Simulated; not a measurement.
# O4SPrBi2, a composed functional: a self-consistent calculation at fixed positions

Program: an electronic-structure code (development build), plane waves with its own PAW datasets. The cell is a known structure type with other elements put in, at an estimated volume. It was generated, and needn't be a real material.

## Input

Lengths are in Å, energies in eV and positions fractional. Keys for the starting density, mixing and convergence are left out.

```yaml
crystal:
  lattice:
    - [3.76296, 0.0, 0.0]
    - [0.0, 3.76296, 0.0]
    - [0.0, 0.0, 9.119655]
  atoms:
    - { symbol: O, position: [0.5, 0.0, 0.85] }
    - { symbol: O, position: [0.0, 0.5, 0.85] }
    - { symbol: O, position: [0.5, 0.0, 0.15] }
    - { symbol: O, position: [0.0, 0.5, 0.15] }
    - { symbol: S, position: [0.0, 0.0, 0.5] }
    - { symbol: Pr, position: [0.0, 0.0, 0.0] }
    - { symbol: Bi, position: [0.5, 0.5, 0.7365] }
    - { symbol: Bi, position: [0.5, 0.5, 0.2635] }
kpoints:
  mp_grid: { grid: [5, 5, 2], shift: [0.5, 0.5, 0.0] }
magnetization:
  spin_polarized: false
scf:
  occupations: { method: fermi_dirac }
  lower_state_search: "off"
hamiltonian:
  pseudopotentials: { kind: paw }
  xc: { exchange: { rpbe: 0.63, slater: 0.37 }, correlation: vwn5 }
basis:
  ecutwfc: 420
```

## Result

- Free energy: -34805.9953 eV per cell, -4350.7494 eV per atom (its zero depends on the PAW datasets)
- Energy extrapolated to zero smearing: -34805.7846 eV per cell
- Valence electrons: 73
- k-points at the start of the run: 12
- Spin: not polarised

Electrons near each atom are the smooth valence density's integral over a sphere (radii in Å: O 0.95, S 1.32, Pr 1.40, Bi 1.40). The spheres may overlap, only waves up to 11 Å⁻¹ are summed, and the values aren't ionic charges.

| Atom | Electrons |
|---|---|
| O 1 | 5.81 |
| O 2 | 5.81 |
| O 3 | 5.81 |
| O 4 | 5.81 |
| S 5 | 5.12 |
| Pr 6 | 10.68 |
| Bi 7 | 12.91 |
| Bi 8 | 12.91 |

Long-wave Fourier components of the smooth valence density, as its integral over the cell times exp(-iG·r), in electrons:

| h k l | d, Å | Re | Im |
|---|---|---|---|
| 0 0 1 | 9.120 | 17.4 | 0.00 |
| 0 0 2 | 4.560 | -15.0 | 0.00 |
| 0 1 0 | 3.763 | -8.04 | 0.00 |
| 1 0 0 | 3.763 | -8.04 | 0.00 |
| 0 1 1 | 3.478 | 5.11 | 0.00 |
| 0 1 -1 | 3.478 | 5.11 | 0.00 |
| 1 0 1 | 3.478 | 5.11 | 0.00 |
| 1 0 -1 | 3.478 | 5.11 | 0.00 |
| 0 0 3 | 3.040 | -10.3 | 0.00 |
| 0 1 2 | 2.902 | 22.9 | 0.00 |
| 0 1 -2 | 2.902 | 22.9 | 0.00 |
| 1 0 2 | 2.902 | 22.9 | 0.00 |
| 1 0 -2 | 2.902 | 22.9 | 0.00 |
| 1 1 0 | 2.661 | 3.71 | 0.00 |

This state isn't known to be the ground state.
